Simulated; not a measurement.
# Bi4Lu4Tl, a composed functional: a self-consistent calculation at fixed positions

Program: an electronic-structure code (development build), plane waves with its own PAW datasets. The cell is a crystal's, with a point defect. It was generated, and needn't be a real material.

## Input

Lengths are in Å, energies in eV and positions fractional. Keys for the starting density, mixing and convergence are left out.

```yaml
crystal:
  lattice:
    - [7.723085, 4.347364, 0.023143]
    - [-2.655583, 4.488044, 0.037977]
    - [-0.011957, 0.063791, 8.385471]
  atoms:
    - { symbol: Bi, position: [0.163224, 0.502794, 0.351035] }
    - { symbol: Bi, position: [0.686076, 0.976798, 0.389719] }
    - { symbol: Bi, position: [0.318172, 0.993066, 0.883749] }
    - { symbol: Bi, position: [0.849237, 0.5366, 0.905613] }
    - { symbol: Lu, position: [0.17114, 0.492541, 0.976881] }
    - { symbol: Lu, position: [0.66992, 0.994909, 0.029228] }
    - { symbol: Lu, position: [0.32298, 0.0162, 0.498588] }
    - { symbol: Lu, position: [0.838208, 0.477098, 0.501432] }
    - { symbol: Tl, position: [0.014257, 0.95583, 0.243722] }
kpoints:
  mp_grid: { grid: [2, 4, 2], shift: [0.5, 0.0, 0.0] }
magnetization:
  spin_polarized: false
scf:
  occupations: { method: fermi_dirac }
  lower_state_search: "off"
hamiltonian:
  pseudopotentials: { kind: paw }
  xc: { exchange: r2scan, correlation: pbe }
basis:
  ecutwfc: 500
```

## Result

- Free energy: -120060.8970 eV per cell, -13340.0997 eV per atom (its zero depends on the PAW datasets)
- Energy extrapolated to zero smearing: -120060.8342 eV per cell
- Valence electrons: 173
- k-points at the start of the run: 8
- Spin: not polarised

Electrons near each atom are the smooth valence density's integral over a sphere (radii in Å: Bi 1.40, Lu 1.40, Tl 1.40). The spheres may overlap, only waves up to 11 Å⁻¹ are summed, and the values aren't ionic charges.

| Atom | Electrons |
|---|---|
| Bi 1 | 13.04 |
| Bi 2 | 13.03 |
| Bi 3 | 13.00 |
| Bi 4 | 12.98 |
| Lu 5 | 22.72 |
| Lu 6 | 22.60 |
| Lu 7 | 22.59 |
| Lu 8 | 22.63 |
| Tl 9 | 11.33 |

Long-wave Fourier components of the smooth valence density, as its integral over the cell times exp(-iG·r), in electrons:

| h k l | d, Å | Re | Im |
|---|---|---|---|
| 1 0 0 | 8.860 | 17.9 | -2.68 |
| 0 0 1 | 8.385 | 2.87 | -15.6 |
| 1 0 1 | 6.107 | 6.42 | -10.6 |
| 1 0 -1 | 6.074 | -5.00 | 6.86 |
| 0 1 0 | 5.213 | 10.3 | 2.51 |
| 1 -1 0 | 4.536 | -47.6 | -1.64 |
| 0 1 1 | 4.457 | -0.18 | -7.05 |
| 1 1 0 | 4.451 | -54.2 | 2.24 |
| 2 0 0 | 4.430 | -57.5 | -0.45 |
| 0 1 -1 | 4.398 | -4.68 | 18.7 |
| 0 0 2 | 4.192 | 72.3 | 39.0 |
| 1 -1 -1 | 4.007 | -21.2 | 47.3 |
| 1 -1 1 | 3.973 | 23.3 | 33.0 |
| 1 1 1 | 3.957 | 21.7 | 35.2 |

This state isn't known to be the ground state.
